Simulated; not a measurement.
# Au5ZnS, r2SCAN: a self-consistent calculation at fixed positions

Program: an electronic-structure code (development build), plane waves with its own PAW datasets. The cell is a known structure type with other elements put in, then strained and with its atoms displaced. It was generated, and needn't be a real material.

## Input

Lengths are in Å, energies in eV and positions fractional. Keys for the starting density, mixing and convergence are left out.

```yaml
crystal:
  lattice:
    - [4.222339, -0.009486, 0.029999]
    - [-0.009486, 4.120148, -0.024789]
    - [0.052689, -0.043538, 7.275267]
  atoms:
    - { symbol: Au, position: [0.497879, 0.999506, 0.738685] }
    - { symbol: Au, position: [0.013629, 0.518767, 0.744319] }
    - { symbol: Au, position: [0.495718, 0.996092, 0.290975] }
    - { symbol: Au, position: [0.995025, 0.483518, 0.281398] }
    - { symbol: Au, position: [0.017177, 0.97755, 0.995669] }
    - { symbol: Zn, position: [0.478455, 0.487216, 0.999628] }
    - { symbol: S, position: [0.978549, 0.013544, 0.505086] }
kpoints:
  mp_grid: { grid: [4, 5, 3], shift: [0.5, 0.5, 0.5] }
magnetization:
  spin_polarized: false
scf:
  occupations: { method: fermi_dirac, width: 0.0116 }
  lower_state_search: "off"
hamiltonian:
  pseudopotentials: { kind: paw }
  xc: r2scan
basis:
  ecutwfc: 500
```

## Result

- Free energy: -70048.1722 eV per cell, -10006.8817 eV per atom (its zero depends on the PAW datasets)
- Energy extrapolated to zero smearing: -70048.1718 eV per cell
- Valence electrons: 113
- k-points at the start of the run: 30
- Spin: not polarised

Electrons near each atom are the smooth valence density's integral over a sphere (radii in Å: Au 1.40, Zn 1.40, S 1.32). The spheres may overlap, only waves up to 11 Å⁻¹ are summed, and the values aren't ionic charges.

| Atom | Electrons |
|---|---|
| Au 1 | 17.87 |
| Au 2 | 17.91 |
| Au 3 | 17.81 |
| Au 4 | 17.83 |
| Au 5 | 17.91 |
| Zn 6 | 11.11 |
| S 7 | 5.37 |

Long-wave Fourier components of the smooth valence density, as its integral over the cell times exp(-iG·r), in electrons:

| h k l | d, Å | Re | Im |
|---|---|---|---|
| 0 0 1 | 7.274 | 13.6 | 1.51 |
| 1 0 0 | 4.222 | 8.72 | -3.80 |
| 0 1 0 | 4.120 | 8.67 | 1.56 |
| 1 0 1 | 3.674 | 3.76 | -2.87 |
| 0 0 2 | 3.637 | -25.1 | 9.59 |
| 1 0 -1 | 3.629 | 0.85 | -3.35 |
| 0 1 -1 | 3.603 | 2.32 | 0.94 |
| 0 1 1 | 3.567 | -3.08 | 2.19 |
| 1 -1 0 | 2.955 | -24.3 | -1.53 |
| 1 1 0 | 2.942 | -23.6 | 2.31 |
| 1 0 2 | 2.775 | 4.50 | -0.98 |
| 1 -1 1 | 2.756 | 23.5 | -2.99 |
| 0 1 -2 | 2.743 | 5.10 | -0.61 |
| 1 0 -2 | 2.736 | 4.34 | -0.94 |

This state isn't known to be the ground state.
